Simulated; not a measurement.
# BH4, r2SCAN: a self-consistent calculation at fixed positions

Program: an electronic-structure code (development build), plane waves with its own PAW datasets. The system is an isolated atom, molecule or cluster in a periodic box.

## Input

Lengths are in Å, energies in eV and positions fractional. Keys for the starting density, mixing and convergence are left out.

```yaml
crystal:
  lattice:
    - [8.852331, 0.0, 0.0]
    - [0.0, 8.852331, 0.0]
    - [0.0, 0.0, 8.852331]
  atoms:
    - { symbol: B, position: [0.5, 0.5, 0.5] }
    - { symbol: H, position: [0.57687459, 0.57687459, 0.57687459] }
    - { symbol: H, position: [0.57687459, 0.42312541, 0.42312541] }
    - { symbol: H, position: [0.42312541, 0.57687459, 0.42312541] }
    - { symbol: H, position: [0.42312541, 0.42312541, 0.57687459] }
kpoints:
  mp_grid: { grid: [1, 1, 1], shift: [0.0, 0.0, 0.0] }
magnetization:
  spin_polarized: true
scf:
  occupations: { method: fermi_dirac }
hamiltonian:
  pseudopotentials: { kind: paw }
  xc: r2scan
basis:
  ecutwfc: 500
```

## Result

- Free energy: -216.8271 eV per cell, -43.3654 eV per atom (its zero depends on the PAW datasets)
- Energy extrapolated to zero smearing: -216.8102 eV per cell
- Valence electrons: 7
- k-points at the start of the run: 1 (the crystal's symmetry wasn't imposed)
- Spin: collinear
- Total spin moment of the cell: about 1.0 μB

Electrons near each atom are the smooth valence density's integral over a sphere (radii in Å: B 1.15, H 0.66). The spheres may overlap, only waves up to 11 Å⁻¹ are summed, and the values aren't ionic charges. The spin moments are the program's own, from other spheres that don't overlap.

| Atom | Electrons | Spin moment, μB |
|---|---|---|
| B 1 | 3.60 | 0.06 |
| H 2 | 0.75 | 0.09 |
| H 3 | 0.75 | 0.09 |
| H 4 | 0.75 | 0.09 |
| H 5 | 0.75 | 0.09 |

Long-wave Fourier components of the smooth valence density, as its integral over the cell times exp(-iG·r), in electrons:

| h k l | d, Å | Re | Im |
|---|---|---|---|
| 0 0 1 | 8.852 | -6.09 | 0.00 |
| 0 1 0 | 8.852 | -6.16 | 0.00 |
| 1 0 0 | 8.852 | -6.09 | 0.00 |
| 0 1 1 | 6.260 | 5.37 | 0.00 |
| 0 1 -1 | 6.260 | 5.37 | 0.00 |
| 1 0 1 | 6.260 | 5.31 | 0.00 |
| 1 0 -1 | 6.260 | 5.31 | 0.00 |
| 1 1 0 | 6.260 | 5.37 | 0.00 |
| 1 -1 0 | 6.260 | 5.37 | 0.00 |
| 1 1 1 | 5.111 | -4.70 | -0.32 |
| 1 1 -1 | 5.111 | -4.70 | 0.32 |
| 1 -1 1 | 5.111 | -4.70 | 0.32 |
| 1 -1 -1 | 5.111 | -4.70 | -0.32 |
| 0 0 2 | 4.426 | 3.93 | 0.00 |

This state isn't known to be the ground state.
